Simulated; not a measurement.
# TbCo3Ir2, r2SCAN: a self-consistent calculation at fixed positions

Program: an electronic-structure code (development build), plane waves with its own PAW datasets. The cell is a known structure type with other elements put in, at an estimated volume. It was generated, and needn't be a real material.

## Input

Lengths are in Å, energies in eV and positions fractional. Keys for the starting density, mixing and convergence are left out.

```yaml
crystal:
  lattice:
    - [5.325059, 0.0, 0.0]
    - [-2.662529, 4.611641, 0.0]
    - [0.0, 0.0, 3.207982]
  atoms:
    - { symbol: Tb, position: [0.0, 0.0, 0.0] }
    - { symbol: Co, position: [0.5, 0.0, 0.5] }
    - { symbol: Co, position: [0.5, 0.5, 0.5] }
    - { symbol: Co, position: [0.0, 0.5, 0.5] }
    - { symbol: Ir, position: [0.3333, 0.6667, 0.0] }
    - { symbol: Ir, position: [0.6666, 0.3333, 0.0] }
kpoints:
  mp_grid: { grid: [4, 4, 6], shift: [0.0, 0.0, 0.5] }
magnetization:
  spin_polarized: false
scf:
  occupations: { method: fermi_dirac, width: 0.0531 }
  lower_state_search: standard
hamiltonian:
  pseudopotentials: { kind: paw }
  xc: r2scan
basis:
  ecutwfc: 500
```

## Result

- Free energy: -49238.2300 eV per cell, -8206.3717 eV per atom (its zero depends on the PAW datasets)
- Energy extrapolated to zero smearing: -49238.1690 eV per cell
- Valence electrons: 104
- k-points at the start of the run: 48 (the crystal's symmetry wasn't imposed)
- Spin: not polarised

Electrons near each atom are the smooth valence density's integral over a sphere (radii in Å: Tb 1.40, Co 1.39, Ir 1.40). The spheres may overlap, only waves up to 11 Å⁻¹ are summed, and the values aren't ionic charges.

| Atom | Electrons |
|---|---|
| Tb 1 | 17.04 |
| Co 2 | 18.07 |
| Co 3 | 18.07 |
| Co 4 | 18.07 |
| Ir 5 | 16.93 |
| Ir 6 | 16.93 |

Long-wave Fourier components of the smooth valence density, as its integral over the cell times exp(-iG·r), in electrons:

| h k l | d, Å | Re | Im |
|---|---|---|---|
| 0 1 0 | 4.612 | -13.3 | 0.00 |
| 1 0 0 | 4.612 | -13.3 | 0.00 |
| 1 -1 0 | 4.612 | -13.3 | 0.00 |
| 0 0 1 | 3.208 | -5.71 | 0.00 |
| 1 1 0 | 2.663 | 16.1 | 0.01 |
| 1 -2 0 | 2.663 | 16.1 | 0.01 |
| 2 -1 0 | 2.663 | 16.1 | 0.01 |
| 0 1 1 | 2.634 | 13.5 | 0.00 |
| 0 1 -1 | 2.634 | 13.5 | 0.00 |
| 1 0 1 | 2.634 | 13.5 | 0.00 |
| 1 0 -1 | 2.634 | 13.5 | 0.00 |
| 1 -1 1 | 2.634 | 13.5 | 0.00 |
| 1 -1 -1 | 2.634 | 13.5 | 0.00 |
| 0 2 0 | 2.306 | 34.0 | 0.00 |

This state isn't known to be the ground state.
